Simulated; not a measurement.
# CB2TbPd2, PBE: a self-consistent calculation at fixed positions

Program: an electronic-structure code (development build), plane waves with its own PAW datasets. The cell is a known structure type with other elements put in, then strained and with its atoms displaced. It was generated, and needn't be a real material.

## Input

Lengths are in Å, energies in eV and positions fractional. Keys for the starting density, mixing and convergence are left out.

```yaml
crystal:
  lattice:
    - [0.00022, 3.633834, 0.028181]
    - [3.695871, 0.00022, 0.009364]
    - [1.834256, 1.775527, -5.211959]
  atoms:
    - { symbol: C, position: [0.987818, 0.965271, 0.036642] }
    - { symbol: B, position: [0.115678, 0.112277, 0.72791] }
    - { symbol: B, position: [0.831276, 0.793036, 0.294627] }
    - { symbol: Tb, position: [0.495318, 0.503039, 0.016679] }
    - { symbol: Pd, position: [0.788238, 0.244943, 0.512995] }
    - { symbol: Pd, position: [0.178475, 0.746297, 0.469038] }
kpoints:
  mp_grid: { grid: [5, 5, 4], shift: [0.5, 0.0, 0.5] }
magnetization:
  spin_polarized: false
scf:
  occupations: { method: fermi_dirac }
  lower_state_search: "off"
hamiltonian:
  pseudopotentials: { kind: paw }
  xc: pbe
basis:
  ecutwfc: 420
```

## Result

- Free energy: -24446.3057 eV per cell, -4074.3843 eV per atom (its zero depends on the PAW datasets)
- Energy extrapolated to zero smearing: -24445.9038 eV per cell
- Valence electrons: 65
- k-points at the start of the run: 50
- Spin: not polarised

Electrons near each atom are the smooth valence density's integral over a sphere (radii in Å: C 1.06, B 1.15, Tb 1.40, Pd 1.40). The spheres may overlap, only waves up to 11 Å⁻¹ are summed, and the values aren't ionic charges.

| Atom | Electrons |
|---|---|
| C 1 | 4.27 |
| B 2 | 3.25 |
| B 3 | 4.23 |
| Tb 4 | 16.98 |
| Pd 5 | 18.25 |
| Pd 6 | 18.26 |

Long-wave Fourier components of the smooth valence density, as its integral over the cell times exp(-iG·r), in electrons:

| h k l | d, Å | Re | Im |
|---|---|---|---|
| 0 0 1 | 5.230 | -12.5 | -4.10 |
| 0 1 0 | 3.490 | -8.41 | 1.45 |
| 0 1 1 | 3.479 | -4.24 | 2.40 |
| 1 0 0 | 3.449 | 0.62 | 1.14 |
| 1 0 1 | 3.416 | -19.7 | -1.18 |
| 0 0 2 | 2.615 | 29.7 | -0.61 |
| 1 1 1 | 2.591 | -3.50 | -3.38 |
| 1 -1 0 | 2.591 | -4.66 | -1.57 |
| 0 1 -1 | 2.543 | -12.9 | -0.58 |
| 1 0 -1 | 2.536 | -14.0 | -1.30 |
| 0 1 2 | 2.530 | -14.9 | 0.72 |
| 1 0 2 | 2.496 | 1.46 | 3.41 |
| 1 1 0 | 2.336 | 27.4 | 2.71 |
| 1 -1 -1 | 2.329 | 28.4 | 2.06 |

This state isn't known to be the ground state.
